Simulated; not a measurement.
# Sn3PdNa, a composed functional: a self-consistent calculation at fixed positions

Program: an electronic-structure code (development build), plane waves with its own PAW datasets. The cell is a known structure type with other elements put in, then strained and with its atoms displaced. It was generated, and needn't be a real material.

## Input

Lengths are in Å, energies in eV and positions fractional. Keys for the starting density, mixing and convergence are left out.

```yaml
crystal:
  lattice:
    - [0.015681, 4.808072, -0.046453]
    - [4.63374, 0.015681, -0.005677]
    - [2.331226, 2.46519, -5.420353]
  atoms:
    - { symbol: Sn, position: [0.698729, 0.22977, 0.513063], spin: 0.0 }
    - { symbol: Sn, position: [0.215824, 0.794583, 0.516448], spin: 0.0 }
    - { symbol: Sn, position: [0.468186, 0.472519, 0.135684], spin: 0.0 }
    - { symbol: Pd, position: [0.637853, 0.672416, 0.62663], spin: 1.0 }
    - { symbol: Na, position: [0.979258, 0.917022, 0.000453], spin: 0.0 }
kpoints:
  mp_grid: { grid: [3, 3, 2], shift: [0, 0, 0] }
magnetization:
  spin_polarized: true
scf:
  occupations: { method: fermi_dirac }
hamiltonian:
  pseudopotentials: { kind: paw }
  xc: { exchange: pbe, correlation: pbe, exx: { coeff: 0.236 } }
basis:
  ecutwfc: 420
```

## Result

The hybrid ran on the mesh above. Its free energy and density were then corrected to a 4×4×4 mesh, by adding the change that a PBE run showed between the two meshes.

- Free energy: -26543.4850 eV per cell, -5308.6970 eV per atom (its zero depends on the PAW datasets)
- Valence electrons: 69
- k-points at the start of the run: 10
- Spin: collinear, with every site's spin moment under 0.01 μB

Electrons near each atom are the smooth valence density's integral over a sphere (radii in Å: Sn 1.40, Pd 1.40, Na 1.40). The spheres may overlap, only waves up to 11 Å⁻¹ are summed, and the values aren't ionic charges.

| Atom | Electrons |
|---|---|
| Sn 1 | 12.49 |
| Sn 2 | 12.39 |
| Sn 3 | 12.22 |
| Pd 4 | 17.84 |
| Na 5 | 8.27 |

Long-wave Fourier components of the smooth valence density, as its integral over the cell times exp(-iG·r), in electrons:

| h k l | d, Å | Re | Im |
|---|---|---|---|
| 0 0 1 | 5.394 | -18.3 | 4.57 |
| 1 0 1 | 4.423 | -0.92 | -7.00 |
| 1 0 0 | 4.359 | -13.4 | 9.71 |
| 0 1 1 | 4.261 | -10.3 | -2.79 |
| 0 1 0 | 4.254 | -6.37 | 14.4 |
| 1 1 1 | 3.347 | 7.93 | 3.27 |
| 1 -1 0 | 3.325 | 11.0 | -5.61 |
| 1 0 2 | 2.907 | 13.6 | 15.8 |
| 1 1 2 | 2.864 | 11.5 | 0.78 |
| 1 0 -1 | 2.853 | 14.3 | -6.46 |
| 1 -1 1 | 2.846 | 16.7 | 1.72 |
| 0 1 2 | 2.844 | 18.7 | 15.1 |
| 0 1 -1 | 2.837 | 9.31 | -6.60 |
| 1 1 0 | 2.825 | 22.8 | -0.77 |

This state isn't known to be the ground state.
